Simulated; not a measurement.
# Zn3Ta, PBEsol: a self-consistent calculation at fixed positions

Program: an electronic-structure code (development build), plane waves with its own PAW datasets. The cell is a known structure type with other elements put in, at an estimated volume. It was generated, and needn't be a real material.

## Input

Lengths are in Å, energies in eV and positions fractional. Keys for the starting density, mixing and convergence are left out.

```yaml
crystal:
  lattice:
    - [3.660292, 0.0, 0.0]
    - [0.0, 3.660292, 0.0]
    - [0.0, 0.0, 3.660292]
  atoms:
    - { symbol: Zn, position: [0.0, 0.5, 0.5] }
    - { symbol: Zn, position: [0.5, 0.0, 0.5] }
    - { symbol: Zn, position: [0.5, 0.5, 0.0] }
    - { symbol: Ta, position: [0.0, 0.0, 0.0] }
kpoints:
  mp_grid: { grid: [5, 5, 5], shift: [0.5, 0.5, 0.5] }
magnetization:
  spin_polarized: false
scf:
  occupations: { method: fermi_dirac }
  lower_state_search: "off"
hamiltonian:
  pseudopotentials: { kind: paw }
  xc: pbesol
basis:
  ecutwfc: 420
```

## Result

- Free energy: -19648.7575 eV per cell, -4912.1894 eV per atom (its zero depends on the PAW datasets)
- Energy extrapolated to zero smearing: -19648.7344 eV per cell
- Valence electrons: 49
- k-points at the start of the run: 10
- Spin: not polarised

Electrons near each atom are the smooth valence density's integral over a sphere (radii in Å: Zn 1.40, Ta 1.40). The spheres may overlap, only waves up to 11 Å⁻¹ are summed, and the values aren't ionic charges.

| Atom | Electrons |
|---|---|
| Zn 1 | 12.13 |
| Zn 2 | 12.13 |
| Zn 3 | 12.13 |
| Ta 4 | 11.65 |

Long-wave Fourier components of the smooth valence density, as its integral over the cell times exp(-iG·r), in electrons:

| h k l | d, Å | Re | Im |
|---|---|---|---|
| 0 0 1 | 3.660 | -1.18 | 0.00 |
| 0 1 0 | 3.660 | -1.18 | 0.00 |
| 1 0 0 | 3.660 | -1.18 | 0.00 |
| 0 1 1 | 2.588 | -2.34 | 0.00 |
| 0 1 -1 | 2.588 | -2.34 | 0.00 |
| 1 0 1 | 2.588 | -2.34 | 0.00 |
| 1 0 -1 | 2.588 | -2.34 | 0.00 |
| 1 1 0 | 2.588 | -2.34 | 0.00 |
| 1 -1 0 | 2.588 | -2.34 | 0.00 |
| 1 1 1 | 2.113 | 23.7 | 0.00 |
| 1 1 -1 | 2.113 | 23.7 | 0.00 |
| 1 -1 1 | 2.113 | 23.7 | 0.00 |
| 1 -1 -1 | 2.113 | 23.7 | 0.00 |
| 0 0 2 | 1.830 | 20.3 | 0.00 |

This state isn't known to be the ground state.
